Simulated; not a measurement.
# Sb2B4H8F2, r2SCAN: a self-consistent calculation at fixed positions

Program: an electronic-structure code (development build), plane waves with its own PAW datasets. The cell is a known structure type with other elements put in, then strained and with its atoms displaced. It was generated, and needn't be a real material.

## Input

Lengths are in Å, energies in eV and positions fractional. Keys for the starting density, mixing and convergence are left out.

```yaml
crystal:
  lattice:
    - [4.206937, 0.038942, 0.004464]
    - [-1.508416, 5.897185, 0.039765]
    - [-0.603428, -0.471612, 6.632048]
  atoms:
    - { symbol: Sb, position: [0.381884, 0.59832, 0.295927] }
    - { symbol: Sb, position: [0.622882, 0.401631, 0.702634] }
    - { symbol: B, position: [0.023907, 0.953109, 0.285419] }
    - { symbol: B, position: [0.981036, 0.049615, 0.715703] }
    - { symbol: H, position: [0.342211, 0.961758, 0.296418] }
    - { symbol: H, position: [0.65148, 0.030534, 0.704627] }
    - { symbol: F, position: [0.533721, 0.247422, 0.093863] }
    - { symbol: F, position: [0.470673, 0.752966, 0.906151] }
    - { symbol: H, position: [0.830884, 0.740159, 0.280867] }
    - { symbol: H, position: [0.169434, 0.251493, 0.723814] }
    - { symbol: B, position: [0.615501, 0.173737, 0.277191] }
    - { symbol: B, position: [0.395482, 0.831955, 0.717363] }
    - { symbol: H, position: [0.583318, 0.345474, 0.421373] }
    - { symbol: H, position: [0.418743, 0.65568, 0.579244] }
    - { symbol: H, position: [0.914845, 0.129505, 0.291626] }
    - { symbol: H, position: [0.087205, 0.871462, 0.704871] }
kpoints:
  mp_grid: { grid: [5, 3, 3], shift: [0.5, 0.5, 0.0] }
magnetization:
  spin_polarized: false
scf:
  occupations: { method: fermi_dirac }
  lower_state_search: "off"
hamiltonian:
  pseudopotentials: { kind: paw }
  xc: r2scan
basis:
  ecutwfc: 500
```

## Result

- Free energy: -15358.1102 eV per cell, -959.8819 eV per atom (its zero depends on the PAW datasets)
- Energy extrapolated to zero smearing: -15358.0270 eV per cell
- Valence electrons: 64
- k-points at the start of the run: 23
- Spin: not polarised

Electrons near each atom are the smooth valence density's integral over a sphere (radii in Å: Sb 1.40, B 1.15, H 0.66, F 0.96). The spheres may overlap, only waves up to 11 Å⁻¹ are summed, and the values aren't ionic charges.

| Atom | Electrons |
|---|---|
| Sb 1 | 13.06 |
| Sb 2 | 13.06 |
| B 3 | 2.83 |
| B 4 | 2.85 |
| H 5 | 0.75 |
| H 6 | 0.77 |
| F 7 | 6.85 |
| F 8 | 6.82 |
| H 9 | 0.72 |
| H 10 | 0.75 |
| B 11 | 3.74 |
| B 12 | 3.59 |
| H 13 | 0.73 |
| H 14 | 0.74 |
| H 15 | 0.82 |
| H 16 | 0.81 |

Long-wave Fourier components of the smooth valence density, as its integral over the cell times exp(-iG·r), in electrons:

| h k l | d, Å | Re | Im |
|---|---|---|---|
| 0 0 1 | 6.636 | -1.57 | -0.03 |
| 0 1 0 | 5.899 | -11.7 | -0.03 |
| 0 1 -1 | 4.554 | 0.66 | -0.15 |
| 0 1 1 | 4.277 | 7.94 | 0.12 |
| 1 0 0 | 4.064 | -26.7 | 0.41 |
| 1 -1 0 | 3.808 | 2.25 | -0.03 |
| 1 0 -1 | 3.635 | 4.75 | -0.08 |
| 1 -1 -1 | 3.385 | -11.8 | 0.29 |
| 0 0 2 | 3.318 | -19.6 | -0.18 |
| 1 0 1 | 3.317 | -13.3 | 0.13 |
| 1 -1 1 | 3.227 | 5.06 | 0.01 |
| 1 1 0 | 3.021 | 23.4 | -0.47 |
| 0 1 -2 | 2.973 | 20.8 | -0.03 |
| 0 2 0 | 2.950 | -4.93 | 0.03 |

This state isn't known to be the ground state.
